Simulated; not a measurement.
# FeCo2, PBE: a self-consistent calculation at fixed positions

Program: an electronic-structure code (development build), plane waves with its own PAW datasets. The cell is a known structure type with other elements put in, at an estimated volume. It was generated, and needn't be a real material.

## Input

Lengths are in Å, energies in eV and positions fractional. Keys for the starting density, mixing and convergence are left out.

```yaml
crystal:
  lattice:
    - [2.42341383, 0.0, 0.0]
    - [-1.21170692, 2.09873794, 0.0]
    - [0.0, 0.0, 5.93600678]
  atoms:
    - { symbol: Fe, position: [0.0, 0.0, 0.0], spin: 3.93, spin_axis: [-0.8878, -0.22669, -0.40052] }
    - { symbol: Co, position: [0.333333333, 0.666666667, 0.333333333], spin: 2.95, spin_axis: [0.06483, -0.40286, -0.91296] }
    - { symbol: Co, position: [0.666666667, 0.333333333, 0.666666667], spin: 2.95, spin_axis: [0.46024, 0.64704, 0.60788] }
kpoints:
  mp_grid: { grid: [8, 8, 3], shift: [0.0, 0.0, 0.5] }
magnetization:
  noncollinear: true
  spin_orbit: false
scf:
  occupations: { method: cold, width: 0.0306 }
hamiltonian:
  pseudopotentials: { kind: paw }
  xc: pbe
basis:
  ecutwfc: 420
```

## Result

The moments were held by a constraint that the input above leaves out: spin_locking {"lock_directions": true}.

- Free energy: -14732.2758 eV per cell, -4910.7586 eV per atom (its zero depends on the PAW datasets)
- Energy extrapolated to zero smearing: -14732.2757 eV per cell
- Valence electrons: 50
- k-points at the start of the run: 45
- Spin: spinor wavefunctions
- Total spin moment of the cell: about (-0.5, -0.1, -0.5) μB

Electrons near each atom are the smooth valence density's integral over a sphere (radii in Å: Fe 1.40, Co 1.39). The spheres may overlap, only waves up to 11 Å⁻¹ are summed, and the values aren't ionic charges. The spin moments are the program's own, under a smooth weight round each atom that overlaps its neighbours', so an atom can show some of a neighbour's spin and they needn't add up to the total.

| Atom | Electrons | Spin moment (x, y, z), μB |
|---|---|---|
| Fe 1 | 16.52 | -0.82, -0.21, -0.37 |
| Co 2 | 17.43 | 0.03, -0.20, -0.45 |
| Co 3 | 17.43 | 0.26, 0.36, 0.33 |

Long-wave Fourier components of the smooth valence density, as its integral over the cell times exp(-iG·r), in electrons:

| h k l | d, Å | Re | Im |
|---|---|---|---|
| 0 0 1 | 5.936 | -1.06 | 0.00 |
| 0 0 2 | 2.968 | -1.16 | 0.00 |
| 0 1 0 | 2.099 | -1.18 | 0.00 |
| 1 0 0 | 2.099 | -1.18 | 0.00 |
| 1 -1 0 | 2.099 | -1.18 | 0.00 |
| 0 1 1 | 1.979 | 27.1 | 0.00 |
| 0 1 -1 | 1.979 | -1.19 | 0.00 |
| 1 0 1 | 1.979 | -1.19 | 0.00 |
| 1 0 -1 | 1.979 | 27.1 | 0.00 |
| 1 -1 1 | 1.979 | 27.1 | 0.00 |
| 1 -1 -1 | 1.979 | -1.19 | 0.00 |
| 0 0 3 | 1.979 | 27.1 | 0.00 |
| 1 0 2 | 1.714 | 23.5 | 0.00 |
| 1 0 -2 | 1.714 | -1.16 | 0.00 |
